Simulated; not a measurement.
# PrO2, PBE +U with spin-orbit coupling: a self-consistent calculation at fixed positions

Program: an electronic-structure code (development build), plane waves with its own PAW datasets. The cell is a known structure type with other elements put in, at an estimated volume. It was generated, and needn't be a real material.

## Input

Lengths are in Å, energies in eV and positions fractional. Keys for the starting density, mixing and convergence are left out.

```yaml
crystal:
  lattice:
    - [0.0, 2.6843247, 2.6843247]
    - [2.6843247, 0.0, 2.6843247]
    - [2.6843247, 2.6843247, 0.0]
  atoms:
    - { symbol: Pr, position: [0.0, 0.0, 0.0] }
    - { symbol: O, position: [0.25, 0.25, 0.25] }
    - { symbol: O, position: [0.75, 0.75, 0.75] }
kpoints:
  mp_grid: { grid: [6, 6, 6], shift: [0.0, 0.0, 0.0] }
magnetization:
  noncollinear: true
  spin_orbit: true
scf:
  occupations: { method: fermi_dirac, width: 0.0128 }
hamiltonian:
  pseudopotentials: { kind: paw_fr }
  xc: pbe
  hubbard:
    projectors: all-electron-ortho-atomic
    sites: [{ species: Pr, l: f, u_eff: 5.6 }]
basis:
  ecutwfc: 420
```

## Result

- Free energy: -8077.3639 eV per cell, -2692.4546 eV per atom (its zero depends on the PAW datasets)
- Energy extrapolated to zero smearing: -8077.3631 eV per cell
- Valence electrons: 25
- k-points at the start of the run: 112 (the crystal's symmetry wasn't imposed)
- Spin: spinor wavefunctions, with every site's spin moment under 0.01 μB

Electrons near each atom are the smooth valence density's integral over a sphere (radii in Å: Pr 1.40, O 0.95). The spheres may overlap, only waves up to 11 Å⁻¹ are summed, and the values aren't ionic charges.

| Atom | Electrons |
|---|---|
| Pr 1 | 10.54 |
| O 2 | 5.70 |
| O 3 | 5.70 |

Eigenvalues of the Hubbard occupation matrices (spin and orbital together):

- Pr 1 4f: 0.02 0.02 0.02 0.02 0.02 0.02 0.02 0.02 0.03 0.03 0.08 0.08 0.76 0.76

Long-wave Fourier components of the smooth valence density, as its integral over the cell times exp(-iG·r), in electrons:

| h k l | d, Å | Re | Im |
|---|---|---|---|
| 0 0 1 | 3.100 | 5.82 | 0.00 |
| 0 1 0 | 3.100 | 5.82 | 0.00 |
| 1 0 0 | 3.100 | 5.82 | 0.00 |
| 1 1 1 | 3.100 | 5.82 | 0.00 |
| 0 1 1 | 2.684 | -3.74 | 0.00 |
| 1 0 1 | 2.684 | -3.74 | 0.00 |
| 1 1 0 | 2.684 | -3.74 | 0.00 |
| 0 1 -1 | 1.898 | 7.55 | 0.00 |
| 1 0 -1 | 1.898 | 7.55 | 0.00 |
| 1 1 2 | 1.898 | 7.55 | 0.00 |
| 1 2 1 | 1.898 | 7.54 | 0.00 |
| 1 -1 0 | 1.898 | 7.54 | 0.00 |
| 2 1 1 | 1.898 | 7.54 | 0.00 |
| 0 1 2 | 1.619 | 0.88 | 0.00 |

This state isn't known to be the ground state. An open f shell has many self-consistent states, and a run often ends in a higher one.
